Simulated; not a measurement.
# PbGeW4Li2, revPBE: a self-consistent calculation at fixed positions

Program: an electronic-structure code (development build), plane waves with its own PAW datasets. The cell is a known structure type with other elements put in, at an estimated volume. It was generated, and needn't be a real material.

## Input

Lengths are in Å, energies in eV and positions fractional. Keys for the starting density, mixing and convergence are left out.

```yaml
crystal:
  lattice:
    - [-3.146343, 3.146343, 3.743494]
    - [3.146343, -3.146343, 3.743494]
    - [3.146343, 3.146343, -3.743494]
  atoms:
    - { symbol: Pb, position: [0.0, 0.0, 0.0] }
    - { symbol: Ge, position: [0.5, 0.5, 0.0] }
    - { symbol: W, position: [0.4654, 0.4654, 0.606] }
    - { symbol: W, position: [0.5346, 0.1406, 0.0] }
    - { symbol: W, position: [0.8594, 0.8594, 0.394] }
    - { symbol: W, position: [0.1406, 0.5346, 0.0] }
    - { symbol: Li, position: [0.75, 0.25, 0.5] }
    - { symbol: Li, position: [0.25, 0.75, 0.5] }
kpoints:
  mp_grid: { grid: [4, 4, 4], shift: [0.0, 0.0, 0.0] }
magnetization:
  spin_polarized: false
scf:
  occupations: { method: fermi_dirac, width: 0.0523 }
  lower_state_search: "off"
hamiltonian:
  pseudopotentials: { kind: paw }
  xc: revpbe
basis:
  ecutwfc: 420
```

## Result

- Free energy: -58182.7690 eV per cell, -7272.8461 eV per atom (its zero depends on the PAW datasets)
- Energy extrapolated to zero smearing: -58182.7347 eV per cell
- Valence electrons: 90
- k-points at the start of the run: 13
- Spin: not polarised

Electrons near each atom are the smooth valence density's integral over a sphere (radii in Å: Pb 1.40, Ge 1.40, W 1.40, Li 1.40). The spheres may overlap, only waves up to 11 Å⁻¹ are summed, and the values aren't ionic charges.

| Atom | Electrons |
|---|---|
| Pb 1 | 12.19 |
| Ge 2 | 15.13 |
| W 3 | 12.41 |
| W 4 | 12.41 |
| W 5 | 12.41 |
| W 6 | 12.41 |
| Li 7 | 3.72 |
| Li 8 | 3.72 |

Long-wave Fourier components of the smooth valence density, as its integral over the cell times exp(-iG·r), in electrons:

| h k l | d, Å | Re | Im |
|---|---|---|---|
| 0 1 0 | 4.817 | -8.61 | 0.00 |
| 0 1 -1 | 4.817 | -8.61 | 0.00 |
| 1 0 0 | 4.817 | -8.61 | 0.00 |
| 1 0 -1 | 4.817 | -8.61 | 0.00 |
| 0 0 1 | 4.450 | 21.4 | 0.00 |
| 1 -1 0 | 4.450 | 21.4 | 0.00 |
| 1 1 -1 | 3.744 | -0.80 | 0.00 |
| 1 -1 1 | 3.146 | -2.22 | 0.00 |
| 1 -1 -1 | 3.146 | -2.22 | 0.00 |
| 0 2 -1 | 2.865 | 19.0 | -21.9 |
| 1 1 0 | 2.865 | 19.0 | 21.9 |
| 1 1 -2 | 2.865 | 19.0 | 21.9 |
| 2 0 -1 | 2.865 | 19.0 | -21.9 |
| 0 1 1 | 2.634 | 0.83 | -12.3 |

This state isn't known to be the ground state.
